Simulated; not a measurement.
# Hg4Bi8S16, PBE: a self-consistent calculation at fixed positions

Program: an electronic-structure code (development build), plane waves with its own PAW datasets. The cell is a crystal's, with a point defect. It was generated, and needn't be a real material.

## Input

Lengths are in Å, energies in eV and positions fractional. Keys for the starting density, mixing and convergence are left out.

```yaml
crystal:
  lattice:
    - [0.058745, 8.137165, -0.180636]
    - [7.126047, -1.983034, -0.069887]
    - [-0.24781, 2.30507, -12.35225]
  atoms:
    - { symbol: Hg, position: [0.011596, 0.014731, 0.002361] }
    - { symbol: Hg, position: [0.476671, 0.985943, 0.993505] }
    - { symbol: Hg, position: [0.980026, 0.457939, 0.509759] }
    - { symbol: Hg, position: [0.466953, 0.492842, 0.508012] }
    - { symbol: Bi, position: [0.115036, 0.079102, 0.630743] }
    - { symbol: Bi, position: [0.609605, 0.072405, 0.638085] }
    - { symbol: Bi, position: [0.399849, 0.904951, 0.365591] }
    - { symbol: Bi, position: [0.894311, 0.918533, 0.365392] }
    - { symbol: S, position: [0.185644, 0.564454, 0.862124] }
    - { symbol: Bi, position: [0.692662, 0.556424, 0.875264] }
    - { symbol: Bi, position: [0.317607, 0.433694, 0.160108] }
    - { symbol: Bi, position: [0.84888, 0.428728, 0.116488] }
    - { symbol: S, position: [0.335905, 0.31821, 0.940368] }
    - { symbol: S, position: [0.873318, 0.318466, 0.923112] }
    - { symbol: S, position: [0.168323, 0.72784, 0.06497] }
    - { symbol: S, position: [0.655425, 0.684978, 0.061621] }
    - { symbol: S, position: [0.506862, 0.825188, 0.826185] }
    - { symbol: S, position: [0.017204, 0.845545, 0.826947] }
    - { symbol: S, position: [0.005017, 0.152586, 0.166664] }
    - { symbol: S, position: [0.521097, 0.159683, 0.168848] }
    - { symbol: S, position: [0.350747, 0.843375, 0.568003] }
    - { symbol: Bi, position: [0.802511, 0.79284, 0.565675] }
    - { symbol: S, position: [0.17137, 0.161244, 0.432437] }
    - { symbol: S, position: [0.68052, 0.152563, 0.440618] }
    - { symbol: S, position: [0.422168, 0.346101, 0.678048] }
    - { symbol: S, position: [0.909376, 0.374258, 0.698246] }
    - { symbol: S, position: [0.058951, 0.630592, 0.321762] }
    - { symbol: S, position: [0.554855, 0.65505, 0.306314] }
kpoints:
  mp_grid: { grid: [3, 3, 2], shift: [0.5, 0.0, 0.0] }
magnetization:
  spin_polarized: false
scf:
  occupations: { method: cold, width: 0.2088 }
  lower_state_search: "off"
hamiltonian:
  pseudopotentials: { kind: paw }
  xc: pbe
basis:
  ecutwfc: 420
```

## Result

- Free energy: -168858.0680 eV per cell, -6030.6453 eV per atom (its zero depends on the PAW datasets)
- Energy extrapolated to zero smearing: -168858.0676 eV per cell
- Valence electrons: 296
- k-points at the start of the run: 10
- Spin: not polarised

Electrons near each atom are the smooth valence density's integral over a sphere (radii in Å: Hg 1.40, Bi 1.40, S 1.32). The spheres may overlap, only waves up to 11 Å⁻¹ are summed, and the values aren't ionic charges.

| Atom | Electrons |
|---|---|
| Hg 1 | 18.68 |
| Hg 2 | 18.58 |
| Hg 3 | 18.55 |
| Hg 4 | 18.52 |
| Bi 5 | 12.70 |
| Bi 6 | 12.82 |
| Bi 7 | 12.74 |
| Bi 8 | 12.84 |
| S 9 | 4.77 |
| Bi 10 | 12.70 |
| Bi 11 | 12.54 |
| Bi 12 | 12.67 |
| S 13 | 5.09 |
| S 14 | 5.24 |
| S 15 | 5.09 |
| S 16 | 5.29 |
| S 17 | 5.22 |
| S 18 | 5.16 |
| S 19 | 5.41 |
| S 20 | 5.19 |
| S 21 | 5.33 |
| Bi 22 | 13.05 |
| S 23 | 5.31 |
| S 24 | 5.34 |
| S 25 | 5.22 |
| S 26 | 5.23 |
| S 27 | 5.16 |
| S 28 | 5.25 |

Long-wave Fourier components of the smooth valence density, as its integral over the cell times exp(-iG·r), in electrons:

| h k l | d, Å | Re | Im |
|---|---|---|---|
| 0 0 1 | 12.301 | -11.6 | -0.29 |
| 1 0 0 | 7.704 | 1.35 | 8.81 |
| 1 0 1 | 7.197 | -10.8 | -5.65 |
| 0 1 0 | 7.141 | 8.22 | 1.04 |
| 0 1 -1 | 6.191 | 5.08 | -8.97 |
| 0 1 1 | 6.160 | 11.5 | -1.27 |
| 0 0 2 | 6.150 | 67.0 | -15.2 |
| 1 -1 0 | 6.063 | 10.2 | 2.52 |
| 1 0 -1 | 6.018 | 10.4 | -1.32 |
| 1 -1 1 | 5.819 | 3.19 | -6.86 |
| 1 0 2 | 5.347 | 2.93 | -0.88 |
| 1 -1 -1 | 5.123 | -13.8 | -13.3 |
| 1 -1 2 | 4.710 | 6.59 | -1.90 |
| 1 1 0 | 4.677 | -8.32 | -15.2 |

This state isn't known to be the ground state.
